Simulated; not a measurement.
# SiTe2, PBE0: a self-consistent calculation at fixed positions

Program: an electronic-structure code (development build), plane waves with its own PAW datasets. The cell is strained, with displaced atoms. It was generated, and needn't be a real material.

## Input

Lengths are in Å, energies in eV and positions fractional. Keys for the starting density, mixing and convergence are left out.

```yaml
crystal:
  lattice:
    - [4.273505, 0.065742, 0.048911]
    - [-2.079819, 3.672732, 0.024452]
    - [0.076681, 0.088537, 6.674253]
  atoms:
    - { symbol: Si, position: [0.077453, 0.056077, 0.964919] }
    - { symbol: Te, position: [0.369706, 0.70209, 0.215421] }
    - { symbol: Te, position: [0.700023, 0.373831, 0.716816] }
kpoints:
  mp_grid: { grid: [3, 3, 2], shift: [0, 0, 0] }
magnetization:
  spin_polarized: false
scf:
  occupations: { method: fermi_dirac }
hamiltonian:
  pseudopotentials: { kind: paw }
  xc: pbe0
basis:
  ecutwfc: 420
```

## Result

The hybrid ran on the mesh above. Its free energy and density were then corrected to a 5×5×3 mesh, by adding the change that a PBE run showed between the two meshes.

- Free energy: -14602.1003 eV per cell, -4867.3668 eV per atom (its zero depends on the PAW datasets)
- Valence electrons: 36
- k-points at the start of the run: 10
- Spin: not polarised

Electrons near each atom are the smooth valence density's integral over a sphere (radii in Å: Si 1.40, Te 1.40). The spheres may overlap, only waves up to 11 Å⁻¹ are summed, and the values aren't ionic charges.

| Atom | Electrons |
|---|---|
| Si 1 | 2.72 |
| Te 2 | 13.94 |
| Te 3 | 13.95 |

Long-wave Fourier components of the smooth valence density, as its integral over the cell times exp(-iG·r), in electrons:

| h k l | d, Å | Re | Im |
|---|---|---|---|
| 0 0 1 | 6.671 | 3.05 | 0.69 |
| 1 0 0 | 3.749 | -9.58 | 1.72 |
| 0 1 0 | 3.703 | -9.48 | 2.13 |
| 1 -1 0 | 3.652 | -8.89 | -0.39 |
| 0 0 2 | 3.336 | -17.4 | -7.86 |
| 1 0 1 | 3.315 | -16.4 | -0.24 |
| 0 1 1 | 3.274 | 18.3 | -0.59 |
| 1 0 -1 | 3.224 | 16.4 | -7.87 |
| 1 -1 1 | 3.212 | 18.0 | 4.10 |
| 0 1 -1 | 3.203 | -14.4 | 6.81 |
| 1 -1 -1 | 3.195 | -16.0 | 2.94 |
| 1 0 2 | 2.534 | 8.14 | 1.58 |
| 0 1 2 | 2.511 | 8.45 | 1.54 |
| 1 -1 2 | 2.471 | 7.12 | 3.30 |

This state isn't known to be the ground state.
